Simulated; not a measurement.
# O5K4C2, r2SCAN: a self-consistent calculation at fixed positions

Program: an electronic-structure code (development build), plane waves with its own PAW datasets. The cell is a crystal's, with a point defect. It was generated, and needn't be a real material.

## Input

Lengths are in Å, energies in eV and positions fractional. Keys for the starting density, mixing and convergence are left out.

```yaml
crystal:
  lattice:
    - [5.602643, 0.071828, 0.107316]
    - [2.738543, -4.87467, 0.048468]
    - [0.688586, 0.003226, -6.97558]
  atoms:
    - { symbol: O, position: [0.188199, 0.602965, 0.249276] }
    - { symbol: O, position: [0.797302, 0.397617, 0.755875] }
    - { symbol: K, position: [0.336665, 0.330671, 0.747444] }
    - { symbol: K, position: [0.671638, 0.661917, 0.253162] }
    - { symbol: O, position: [0.579604, 0.20398, 0.293689] }
    - { symbol: O, position: [0.216352, 0.213417, 0.208074] }
    - { symbol: O, position: [0.437778, 0.783897, 0.704212] }
    - { symbol: K, position: [0.993688, 0.001813, 0.496645] }
    - { symbol: K, position: [0.997183, 0.001493, 0.995082] }
    - { symbol: C, position: [0.342831, 0.326529, 0.245251] }
    - { symbol: C, position: [0.666056, 0.671167, 0.745172] }
kpoints:
  mp_grid: { grid: [4, 4, 3], shift: [0.0, 0.5, 0.5] }
magnetization:
  spin_polarized: false
scf:
  occupations: { method: fermi_dirac, width: 0.0173 }
  lower_state_search: "off"
hamiltonian:
  pseudopotentials: { kind: paw }
  xc: r2scan
basis:
  ecutwfc: 500
```

## Result

- Free energy: -9520.1985 eV per cell, -865.4726 eV per atom (its zero depends on the PAW datasets)
- Energy extrapolated to zero smearing: -9520.1985 eV per cell
- Valence electrons: 74
- k-points at the start of the run: 24
- Spin: not polarised

Electrons near each atom are the smooth valence density's integral over a sphere (radii in Å: O 0.95, K 1.40, C 1.06). The spheres may overlap, only waves up to 11 Å⁻¹ are summed, and the values aren't ionic charges.

| Atom | Electrons |
|---|---|
| O 1 | 5.89 |
| O 2 | 5.88 |
| K 3 | 7.83 |
| K 4 | 7.84 |
| O 5 | 6.06 |
| O 6 | 6.12 |
| O 7 | 6.11 |
| K 8 | 7.88 |
| K 9 | 7.87 |
| C 10 | 6.30 |
| C 11 | 5.38 |

Long-wave Fourier components of the smooth valence density, as its integral over the cell times exp(-iG·r), in electrons:

| h k l | d, Å | Re | Im |
|---|---|---|---|
| 0 0 1 | 6.987 | -1.75 | -5.43 |
| 0 1 0 | 4.909 | -0.75 | -5.28 |
| 1 0 0 | 4.909 | -1.08 | -3.71 |
| 1 1 0 | 4.802 | 4.20 | -1.97 |
| 1 0 1 | 4.154 | -1.21 | -3.42 |
| 1 1 1 | 4.091 | 9.69 | 3.86 |
| 0 1 1 | 4.020 | -2.75 | -2.90 |
| 0 1 -1 | 4.014 | 1.81 | -0.37 |
| 1 0 -1 | 3.893 | 7.43 | 0.25 |
| 1 1 -1 | 3.836 | -12.9 | -5.16 |
| 0 0 2 | 3.494 | -27.6 | -1.88 |
| 1 0 2 | 2.944 | 14.8 | 3.56 |
| 1 1 2 | 2.922 | 11.4 | 4.38 |
| 1 -1 0 | 2.856 | 14.4 | -0.14 |

This state isn't known to be the ground state.
